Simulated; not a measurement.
# Fe4Te4P4Ge2, PBE: a self-consistent calculation at fixed positions

Program: an electronic-structure code (development build), plane waves with its own PAW datasets. The cell is a known structure type with other elements put in, then strained and with its atoms displaced. It was generated, and needn't be a real material.

## Input

Lengths are in Å, energies in eV and positions fractional. Keys for the starting density, mixing and convergence are left out.

```yaml
crystal:
  lattice:
    - [6.401592, -0.02943, -0.030615]
    - [-0.028907, 6.031423, -0.010656]
    - [-2.604022, -0.001251, 7.527802]
  atoms:
    - { symbol: Fe, position: [0.230723, 0.229669, 0.07248] }
    - { symbol: Fe, position: [0.748086, 0.772804, 0.938715] }
    - { symbol: Te, position: [0.606319, 0.2527, 0.416649] }
    - { symbol: Te, position: [0.405306, 0.738955, 0.588344] }
    - { symbol: P, position: [0.989961, 0.492284, 0.239204] }
    - { symbol: P, position: [0.982495, 0.994814, 0.759643] }
    - { symbol: P, position: [0.997927, 0.487038, 0.749718] }
    - { symbol: P, position: [0.998659, 0.008876, 0.243745] }
    - { symbol: Ge, position: [0.767214, 0.239185, 0.688242] }
    - { symbol: Ge, position: [0.216743, 0.752656, 0.308395] }
    - { symbol: Fe, position: [0.221843, 0.24321, 0.562368] }
    - { symbol: Fe, position: [0.781851, 0.758701, 0.454451] }
    - { symbol: Te, position: [0.599035, 0.240173, 0.885496] }
    - { symbol: Te, position: [0.397224, 0.734585, 0.116861] }
kpoints:
  mp_grid: { grid: [3, 3, 3], shift: [0.0, 0.0, 0.0] }
magnetization:
  spin_polarized: false
scf:
  occupations: { method: fermi_dirac }
  lower_state_search: "off"
hamiltonian:
  pseudopotentials: { kind: paw }
  xc: pbe
basis:
  ecutwfc: 420
```

## Result

- Free energy: -57432.7899 eV per cell, -4102.3421 eV per atom (its zero depends on the PAW datasets)
- Energy extrapolated to zero smearing: -57432.3276 eV per cell
- Valence electrons: 176
- k-points at the start of the run: 14
- Spin: not polarised

Electrons near each atom are the smooth valence density's integral over a sphere (radii in Å: Fe 1.40, Te 1.40, P 1.39, Ge 1.40). The spheres may overlap, only waves up to 11 Å⁻¹ are summed, and the values aren't ionic charges.

| Atom | Electrons |
|---|---|
| Fe 1 | 15.05 |
| Fe 2 | 15.07 |
| Te 3 | 14.43 |
| Te 4 | 14.33 |
| P 5 | 4.51 |
| P 6 | 4.71 |
| P 7 | 4.57 |
| P 8 | 4.61 |
| Ge 9 | 14.82 |
| Ge 10 | 14.47 |
| Fe 11 | 15.06 |
| Fe 12 | 15.06 |
| Te 13 | 14.29 |
| Te 14 | 14.26 |

Long-wave Fourier components of the smooth valence density, as its integral over the cell times exp(-iG·r), in electrons:

| h k l | d, Å | Re | Im |
|---|---|---|---|
| 0 0 1 | 7.515 | -12.9 | 0.68 |
| 1 0 0 | 6.040 | -17.6 | 1.55 |
| 0 1 0 | 6.031 | 4.76 | -0.68 |
| 1 0 -1 | 5.724 | 25.5 | 1.29 |
| 0 1 -1 | 4.712 | -20.9 | -1.33 |
| 0 1 1 | 4.696 | 25.9 | 1.71 |
| 1 -1 0 | 4.289 | 3.62 | 3.67 |
| 1 1 0 | 4.246 | -0.26 | 1.47 |
| 1 -1 -1 | 4.166 | 12.4 | 2.21 |
| 1 1 -1 | 4.138 | -8.36 | 0.25 |
| 1 0 1 | 4.092 | -26.9 | -3.17 |
| 1 0 -2 | 3.806 | 25.6 | 4.13 |
| 0 0 2 | 3.758 | 23.5 | -4.27 |
| 1 -1 1 | 3.400 | 4.24 | 2.11 |

This state isn't known to be the ground state.
